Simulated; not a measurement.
# Sm2Ni4Si4, a composed functional: a self-consistent calculation at fixed positions

Program: an electronic-structure code (development build), plane waves with its own PAW datasets. The cell is strained, with displaced atoms. It was generated, and needn't be a real material.

## Input

Lengths are in Å, energies in eV and positions fractional. Keys for the starting density, mixing and convergence are left out.

```yaml
crystal:
  lattice:
    - [-1.985031, 6.361329, 5.041899]
    - [3.990285, 0.009297, -0.0032]
    - [2.003624, 2.026047, -4.915949]
  atoms:
    - { symbol: Sm, position: [0.987891, 0.997467, 0.998963] }
    - { symbol: Sm, position: [0.510894, 0.031915, 0.504897] }
    - { symbol: Ni, position: [0.370028, 0.246121, 0.865031] }
    - { symbol: Ni, position: [0.887013, 0.248755, 0.391581] }
    - { symbol: Ni, position: [0.147707, 0.761652, 0.65591] }
    - { symbol: Ni, position: [0.613825, 0.741131, 0.169354] }
    - { symbol: Si, position: [0.185275, 0.399605, 0.500344] }
    - { symbol: Si, position: [0.685183, 0.349646, 0.976726] }
    - { symbol: Si, position: [0.323444, 0.612795, 0.058567] }
    - { symbol: Si, position: [0.82863, 0.635286, 0.544081] }
kpoints:
  mp_grid: { grid: [3, 5, 4], shift: [0.0, 0.0, 0.0] }
magnetization:
  spin_polarized: false
scf:
  occupations: { method: fermi_dirac, width: 0.128 }
  lower_state_search: "off"
hamiltonian:
  pseudopotentials: { kind: paw }
  xc:
    exchange: { pbe: { weight: 1.0, kappa: 0.694, mu: 0.2111 } }
    correlation: pbesol
basis:
  ecutwfc: 420
```

## Result

- Free energy: -42389.7043 eV per cell, -4238.9704 eV per atom (its zero depends on the PAW datasets)
- Energy extrapolated to zero smearing: -42388.5309 eV per cell
- Valence electrons: 120
- k-points at the start of the run: 31
- Spin: not polarised

Electrons near each atom are the smooth valence density's integral over a sphere (radii in Å: Sm 1.40, Ni 1.38, Si 1.40). The spheres may overlap, only waves up to 11 Å⁻¹ are summed, and the values aren't ionic charges.

| Atom | Electrons |
|---|---|
| Sm 1 | 13.67 |
| Sm 2 | 13.68 |
| Ni 3 | 18.02 |
| Ni 4 | 17.98 |
| Ni 5 | 18.09 |
| Ni 6 | 17.97 |
| Si 7 | 3.93 |
| Si 8 | 3.44 |
| Si 9 | 3.64 |
| Si 10 | 3.63 |

Long-wave Fourier components of the smooth valence density, as its integral over the cell times exp(-iG·r), in electrons:

| h k l | d, Å | Re | Im |
|---|---|---|---|
| 1 0 0 | 7.805 | -1.33 | -1.79 |
| 0 0 1 | 5.108 | -3.16 | 1.87 |
| 1 0 -1 | 4.944 | -41.3 | -6.14 |
| 2 0 0 | 3.902 | 15.6 | 1.09 |
| 1 0 1 | 3.818 | 23.6 | -0.32 |
| 1 -1 -1 | 3.703 | 10.4 | 1.30 |
| 0 1 0 | 3.698 | 16.3 | -1.97 |
| 2 0 -1 | 3.620 | 3.50 | 9.15 |
| 0 1 1 | 3.544 | 2.36 | 4.47 |
| 1 -1 0 | 3.530 | -0.12 | 1.35 |
| 1 1 0 | 3.181 | 2.37 | -0.87 |
| 2 -1 -1 | 3.177 | 4.00 | -3.66 |
| 1 1 1 | 2.897 | -32.1 | 5.88 |
| 2 -1 0 | 2.884 | -32.8 | 4.66 |

This state isn't known to be the ground state.
